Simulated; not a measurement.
# Si2SrAg2, PBE: a self-consistent calculation at fixed positions

Program: an electronic-structure code (development build), plane waves with its own PAW datasets. The cell is a known structure type with other elements put in, at an estimated volume. It was generated, and needn't be a real material.

## Input

Lengths are in Å, energies in eV and positions fractional. Keys for the starting density, mixing and convergence are left out.

```yaml
crystal:
  lattice:
    - [0.0, 4.178836, 0.0]
    - [4.178836, 0.0, 0.0]
    - [2.089418, 2.089418, -5.357611]
  atoms:
    - { symbol: Si, position: [0.378, 0.378, 0.244] }
    - { symbol: Si, position: [0.622, 0.622, 0.756] }
    - { symbol: Sr, position: [0.0, 0.0, 0.0] }
    - { symbol: Ag, position: [0.75, 0.25, 0.5] }
    - { symbol: Ag, position: [0.25, 0.75, 0.5] }
kpoints:
  mp_grid: { grid: [5, 5, 4], shift: [0.5, 0.5, 0.0] }
magnetization:
  spin_polarized: false
scf:
  occupations: { method: fermi_dirac, width: 0.0796 }
  lower_state_search: "off"
hamiltonian:
  pseudopotentials: { kind: paw }
  xc: pbe
basis:
  ecutwfc: 420
```

## Result

- Free energy: -19997.9203 eV per cell, -3999.5841 eV per atom (its zero depends on the PAW datasets)
- Energy extrapolated to zero smearing: -19997.9041 eV per cell
- Valence electrons: 56
- k-points at the start of the run: 33
- Spin: not polarised

Electrons near each atom are the smooth valence density's integral over a sphere (radii in Å: Si 1.40, Sr 1.40, Ag 1.40). The spheres may overlap, only waves up to 11 Å⁻¹ are summed, and the values aren't ionic charges.

| Atom | Electrons |
|---|---|
| Si 1 | 3.48 |
| Si 2 | 3.48 |
| Sr 3 | 8.13 |
| Ag 4 | 18.38 |
| Ag 5 | 18.38 |

Long-wave Fourier components of the smooth valence density, as its integral over the cell times exp(-iG·r), in electrons:

| h k l | d, Å | Re | Im |
|---|---|---|---|
| 0 0 1 | 5.358 | -25.3 | 0.00 |
| 0 1 0 | 3.893 | 3.30 | 0.00 |
| 0 1 1 | 3.893 | 3.30 | 0.00 |
| 1 0 0 | 3.893 | 3.30 | 0.00 |
| 1 0 1 | 3.893 | 3.30 | 0.00 |
| 1 1 1 | 2.955 | -18.4 | 0.00 |
| 1 -1 0 | 2.955 | -18.4 | 0.00 |
| 0 1 2 | 2.715 | 5.06 | 0.00 |
| 0 1 -1 | 2.715 | 5.07 | 0.00 |
| 1 0 2 | 2.715 | 5.06 | 0.00 |
| 1 0 -1 | 2.715 | 5.07 | 0.00 |
| 0 0 2 | 2.679 | 25.4 | 0.00 |
| 1 1 0 | 2.587 | 26.1 | 0.00 |
| 1 1 2 | 2.587 | 26.1 | 0.00 |

This state isn't known to be the ground state.
